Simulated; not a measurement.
# Br3YO4Bi2Pb2Ag2Ge2, PBE: a self-consistent calculation at fixed positions

Program: an electronic-structure code (development build), plane waves with its own PAW datasets. The cell is a stack of two films. It was generated, and needn't be a real material.

## Input

Lengths are in Å, energies in eV and positions fractional. Keys for the starting density, mixing and convergence are left out.

```yaml
crystal:
  lattice:
    - [3.88724, 0.004347, 0.02782]
    - [-0.01121, -10.373941, -0.036497]
    - [0.062245, 0.031665, 8.967519]
  atoms:
    - { symbol: Br, position: [0.182998, 0.641729, 0.278362] }
    - { symbol: "Y", position: [0.193596, 0.133596, 0.282555] }
    - { symbol: O, position: [0.186281, 0.282944, 0.090443] }
    - { symbol: O, position: [0.682228, 0.295129, 0.284759] }
    - { symbol: O, position: [0.171179, 0.995323, 0.09354] }
    - { symbol: O, position: [0.680661, 0.991109, 0.279164] }
    - { symbol: Bi, position: [0.680684, 0.413788, 0.089624] }
    - { symbol: Bi, position: [0.693284, 0.861896, 0.098666] }
    - { symbol: Pb, position: [0.333307, 0.959597, 0.561986] }
    - { symbol: Pb, position: [0.827, 0.172131, 0.833253] }
    - { symbol: Ag, position: [0.336128, 0.413337, 0.570039] }
    - { symbol: Ag, position: [0.833495, 0.720809, 0.825708] }
    - { symbol: Br, position: [0.314383, 0.664669, 0.562357] }
    - { symbol: Br, position: [0.81744, 0.472122, 0.825621] }
    - { symbol: Ge, position: [0.825322, 0.067601, 0.562501] }
    - { symbol: Ge, position: [0.341161, 0.068107, 0.823884] }
kpoints:
  mp_grid: { grid: [5, 2, 2], shift: [0.5, 0.5, 0.0] }
magnetization:
  spin_polarized: false
scf:
  occupations: { method: fermi_dirac }
  lower_state_search: "off"
hamiltonian:
  pseudopotentials: { kind: paw }
  xc: pbe
basis:
  ecutwfc: 420
```

## Result

- Free energy: -86835.3095 eV per cell, -5427.2068 eV per atom (its zero depends on the PAW datasets)
- Energy extrapolated to zero smearing: -86835.2282 eV per cell
- Valence electrons: 180
- k-points at the start of the run: 10
- Spin: not polarised

Electrons near each atom are the smooth valence density's integral over a sphere (radii in Å: Br 1.40, Y 1.40, O 0.95, Bi 1.40, Pb 1.40, Ag 1.40, Ge 1.40). The spheres may overlap, only waves up to 11 Å⁻¹ are summed, and the values aren't ionic charges.

| Atom | Electrons |
|---|---|
| Br 1 | 6.04 |
| Y 2 | 8.86 |
| O 3 | 5.55 |
| O 4 | 5.56 |
| O 5 | 5.58 |
| O 6 | 5.63 |
| Bi 7 | 12.77 |
| Bi 8 | 12.68 |
| Pb 9 | 12.57 |
| Pb 10 | 12.58 |
| Ag 11 | 17.80 |
| Ag 12 | 17.90 |
| Br 13 | 6.09 |
| Br 14 | 6.23 |
| Ge 15 | 13.64 |
| Ge 16 | 13.60 |

Long-wave Fourier components of the smooth valence density, as its integral over the cell times exp(-iG·r), in electrons:

| h k l | d, Å | Re | Im |
|---|---|---|---|
| 0 1 0 | 10.374 | 23.3 | -16.4 |
| 0 0 1 | 8.967 | 4.17 | 15.6 |
| 0 1 -1 | 6.807 | 4.08 | 3.61 |
| 0 1 1 | 6.760 | -7.01 | 5.61 |
| 0 2 0 | 5.187 | 16.8 | -1.58 |
| 0 2 -1 | 4.503 | -40.5 | 4.81 |
| 0 0 2 | 4.483 | -3.94 | -16.9 |
| 0 2 1 | 4.476 | -0.43 | 5.45 |
| 0 1 -2 | 4.126 | -1.34 | -4.92 |
| 0 1 2 | 4.105 | -9.59 | 3.23 |
| 1 0 0 | 3.887 | -4.77 | 9.03 |
| 1 -1 0 | 3.642 | 13.3 | -4.25 |
| 1 1 0 | 3.637 | -6.79 | 3.69 |
| 1 0 1 | 3.585 | 6.15 | 30.5 |

This state isn't known to be the ground state.
